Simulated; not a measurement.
# C5NH5, r2SCAN: a self-consistent calculation at fixed positions

Program: an electronic-structure code (development build), plane waves with its own PAW datasets. The system is an isolated atom, molecule or cluster in a periodic box.

## Input

Lengths are in Å, energies in eV and positions fractional. Keys for the starting density, mixing and convergence are left out.

```yaml
crystal:
  lattice:
    - [11.748069, 0.0, 0.0]
    - [0.0, 10.377045, 0.0]
    - [0.0, 0.0, 11.444965]
  atoms:
    - { symbol: C, position: [0.422748883, 0.506184987, 0.592791728] }
    - { symbol: C, position: [0.399673108, 0.429731254, 0.495851363] }
    - { symbol: C, position: [0.478464938, 0.424371324, 0.406420927] }
    - { symbol: "N", position: [0.573985532, 0.488110605, 0.409233182] }
    - { symbol: C, position: [0.60071416, 0.564877724, 0.503178023] }
    - { symbol: C, position: [0.523009149, 0.574248074, 0.594751731] }
    - { symbol: H, position: [0.362533235, 0.512365528, 0.662310403] }
    - { symbol: H, position: [0.322099558, 0.372659769, 0.490569875] }
    - { symbol: H, position: [0.461321111, 0.364655643, 0.330629919] }
    - { symbol: H, position: [0.677900442, 0.618602739, 0.502161044] }
    - { symbol: H, position: [0.542177415, 0.635344357, 0.669370081] }
kpoints:
  mp_grid: { grid: [1, 1, 1], shift: [0.0, 0.0, 0.0] }
magnetization:
  spin_polarized: false
scf:
  occupations: { method: fermi_dirac }
  lower_state_search: "off"
hamiltonian:
  pseudopotentials: { kind: paw }
  xc: r2scan
basis:
  ecutwfc: 500
```

## Result

- Free energy: -1722.3267 eV per cell, -156.5752 eV per atom (its zero depends on the PAW datasets)
- Energy extrapolated to zero smearing: -1722.3267 eV per cell
- Valence electrons: 30
- k-points at the start of the run: 1
- Spin: not polarised

Electrons near each atom are the smooth valence density's integral over a sphere (radii in Å: C 1.06, N 1.02, H 0.66). The spheres may overlap, only waves up to 11 Å⁻¹ are summed, and the values aren't ionic charges.

| Atom | Electrons |
|---|---|
| C 1 | 4.75 |
| C 2 | 4.74 |
| C 3 | 4.97 |
| N 4 | 5.49 |
| C 5 | 4.77 |
| C 6 | 4.75 |
| H 7 | 0.91 |
| H 8 | 0.88 |
| H 9 | 0.89 |
| H 10 | 0.91 |
| H 11 | 0.88 |

Long-wave Fourier components of the smooth valence density, as its integral over the cell times exp(-iG·r), in electrons:

| h k l | d, Å | Re | Im |
|---|---|---|---|
| 1 0 0 | 11.748 | -25.0 | -0.16 |
| 0 0 1 | 11.445 | -24.8 | 0.13 |
| 0 1 0 | 10.377 | -26.0 | -0.35 |
| 1 0 1 | 8.198 | 22.1 | 0.01 |
| 1 0 -1 | 8.198 | 18.8 | -0.08 |
| 1 1 0 | 7.777 | 18.4 | 0.38 |
| 1 -1 0 | 7.777 | 25.1 | -0.20 |
| 0 1 1 | 7.688 | 18.1 | 0.21 |
| 0 1 -1 | 7.688 | 25.0 | 0.46 |
| 1 1 1 | 6.433 | -13.4 | -0.22 |
| 1 1 -1 | 6.433 | -16.2 | -0.11 |
| 1 -1 1 | 6.433 | -25.9 | 0.34 |
| 1 -1 -1 | 6.433 | -16.0 | 0.42 |
| 2 0 0 | 5.874 | 13.7 | -0.09 |

This state isn't known to be the ground state.
